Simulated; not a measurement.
# Os2O4, a composed functional: a self-consistent calculation at fixed positions

Program: an electronic-structure code (development build), plane waves with its own PAW datasets. The cell is a known structure type with other elements put in, then strained and with its atoms displaced. It was generated, and needn't be a real material.

## Input

Lengths are in Å, energies in eV and positions fractional. Keys for the starting density, mixing and convergence are left out.

```yaml
crystal:
  lattice:
    - [4.176048, -0.028604, 0.011137]
    - [-0.028604, 4.264628, -0.07528]
    - [0.007491, -0.050634, 2.925232]
  atoms:
    - { symbol: Os, position: [0.062296, 0.970841, 0.988966], spin: 2.0 }
    - { symbol: Os, position: [0.486834, 0.506103, 0.540938], spin: -2.0 }
    - { symbol: O, position: [0.303449, 0.269276, 0.055032] }
    - { symbol: O, position: [0.185682, 0.810689, 0.487684] }
    - { symbol: O, position: [0.692306, 0.71769, 0.962816] }
    - { symbol: O, position: [0.874836, 0.144068, 0.48473] }
kpoints:
  mp_grid: { grid: [4, 4, 6], shift: [0, 0, 0] }
magnetization:
  spin_polarized: true
scf:
  occupations: { method: fermi_dirac, width: 0.0447 }
hamiltonian:
  pseudopotentials: { kind: paw }
  xc:
    exchange: pbe
    correlation: pbe
    exx: { coeff: 0.41, omega: 0.111 }
basis:
  ecutwfc: 420
```

## Result

- Free energy: -25028.6905 eV per cell, -4171.4484 eV per atom (its zero depends on the PAW datasets)
- Energy extrapolated to zero smearing: -25028.6902 eV per cell
- Valence electrons: 56
- k-points at the start of the run: 52
- Spin: collinear
- Total spin moment of the cell: about 0.0 μB

Electrons near each atom are the smooth valence density's integral over a sphere (radii in Å: Os 1.40, O 0.95). The spheres may overlap, only waves up to 11 Å⁻¹ are summed, and the values aren't ionic charges. The spin moments are the program's own, from other spheres that don't overlap.

| Atom | Electrons | Spin moment, μB |
|---|---|---|
| Os 1 | 18.53 | 0.24 |
| Os 2 | 16.34 | -0.29 |
| O 3 | 6.32 | 0.06 |
| O 4 | 6.49 | 0.00 |
| O 5 | 6.14 | -0.06 |
| O 6 | 6.11 | 0.02 |

Long-wave Fourier components of the smooth valence density, as its integral over the cell times exp(-iG·r), in electrons:

| h k l | d, Å | Re | Im |
|---|---|---|---|
| 0 1 0 | 4.262 | 3.16 | 3.20 |
| 1 0 0 | 4.176 | 1.21 | -6.39 |
| 1 -1 0 | 3.003 | 21.5 | -2.56 |
| 1 1 0 | 2.963 | 18.6 | -2.32 |
| 0 0 1 | 2.924 | -0.21 | 1.60 |
| 0 1 -1 | 2.451 | 11.3 | 2.31 |
| 1 0 1 | 2.401 | 4.84 | -2.78 |
| 1 0 -1 | 2.390 | 8.02 | 0.34 |
| 0 1 1 | 2.373 | 6.23 | -1.05 |
| 0 2 0 | 2.131 | 1.71 | 0.14 |
| 1 -1 1 | 2.125 | 7.81 | -3.22 |
| 1 1 -1 | 2.103 | -12.6 | -3.09 |
| 2 0 0 | 2.088 | 2.22 | -2.24 |
| 1 -1 -1 | 2.066 | 8.12 | -6.33 |

This state isn't known to be the ground state.
